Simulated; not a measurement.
# Eu2HgSiS4, r2SCAN: a self-consistent calculation at fixed positions

Program: an electronic-structure code (development build), plane waves with its own PAW datasets. The cell is a known structure type with other elements put in, at an estimated volume. It was generated, and needn't be a real material.

## Input

Lengths are in Å, energies in eV and positions fractional. Keys for the starting density, mixing and convergence are left out.

```yaml
crystal:
  lattice:
    - [-3.526719, 3.526719, 4.220678]
    - [3.526719, -3.526719, 4.220678]
    - [3.526719, 3.526719, -4.220678]
  atoms:
    - { symbol: Eu, position: [0.75, 0.25, 0.5] }
    - { symbol: Eu, position: [0.25, 0.75, 0.5] }
    - { symbol: Hg, position: [0.5, 0.5, 0.0] }
    - { symbol: Si, position: [0.0, 0.0, 0.0] }
    - { symbol: S, position: [0.34781, 0.34781, 0.38182] }
    - { symbol: S, position: [0.65219, 0.03401, 0.0] }
    - { symbol: S, position: [0.96599, 0.96599, 0.61818] }
    - { symbol: S, position: [0.03401, 0.65219, 0.0] }
kpoints:
  mp_grid: { grid: [4, 4, 4], shift: [0.5, 0.5, 0.5] }
magnetization:
  spin_polarized: false
scf:
  occupations: { method: fermi_dirac }
  lower_state_search: standard
hamiltonian:
  pseudopotentials: { kind: paw }
  xc: r2scan
basis:
  ecutwfc: 500
```

## Result

- Free energy: -35644.4445 eV per cell, -4455.5556 eV per atom (its zero depends on the PAW datasets)
- Energy extrapolated to zero smearing: -35644.2893 eV per cell
- Valence electrons: 82
- k-points at the start of the run: 32 (the crystal's symmetry wasn't imposed)
- Spin: not polarised

Electrons near each atom are the smooth valence density's integral over a sphere (radii in Å: Eu 1.40, Hg 1.40, Si 1.40, S 1.32). The spheres may overlap, only waves up to 11 Å⁻¹ are summed, and the values aren't ionic charges.

| Atom | Electrons |
|---|---|
| Eu 1 | 14.81 |
| Eu 2 | 14.81 |
| Hg 3 | 18.56 |
| Si 4 | 3.30 |
| S 5 | 5.42 |
| S 6 | 5.42 |
| S 7 | 5.42 |
| S 8 | 5.42 |

Long-wave Fourier components of the smooth valence density, as its integral over the cell times exp(-iG·r), in electrons:

| h k l | d, Å | Re | Im |
|---|---|---|---|
| 0 1 0 | 5.413 | -10.9 | 0.00 |
| 0 1 -1 | 5.413 | -10.9 | 0.00 |
| 1 0 0 | 5.413 | -10.9 | 0.00 |
| 1 0 -1 | 5.413 | -10.9 | 0.00 |
| 0 0 1 | 4.987 | -4.84 | 0.00 |
| 1 -1 0 | 4.987 | -4.84 | 0.00 |
| 1 1 -1 | 4.221 | -13.4 | 0.00 |
| 1 -1 1 | 3.527 | 27.4 | 0.00 |
| 1 -1 -1 | 3.527 | 27.4 | -0.01 |
| 0 2 -1 | 3.222 | 34.5 | -9.65 |
| 1 1 0 | 3.222 | 34.5 | 9.65 |
| 1 1 -2 | 3.222 | 34.5 | 9.65 |
| 2 0 -1 | 3.222 | 34.5 | -9.65 |
| 2 -1 -1 | 2.955 | -13.1 | -5.53 |

This state isn't known to be the ground state.
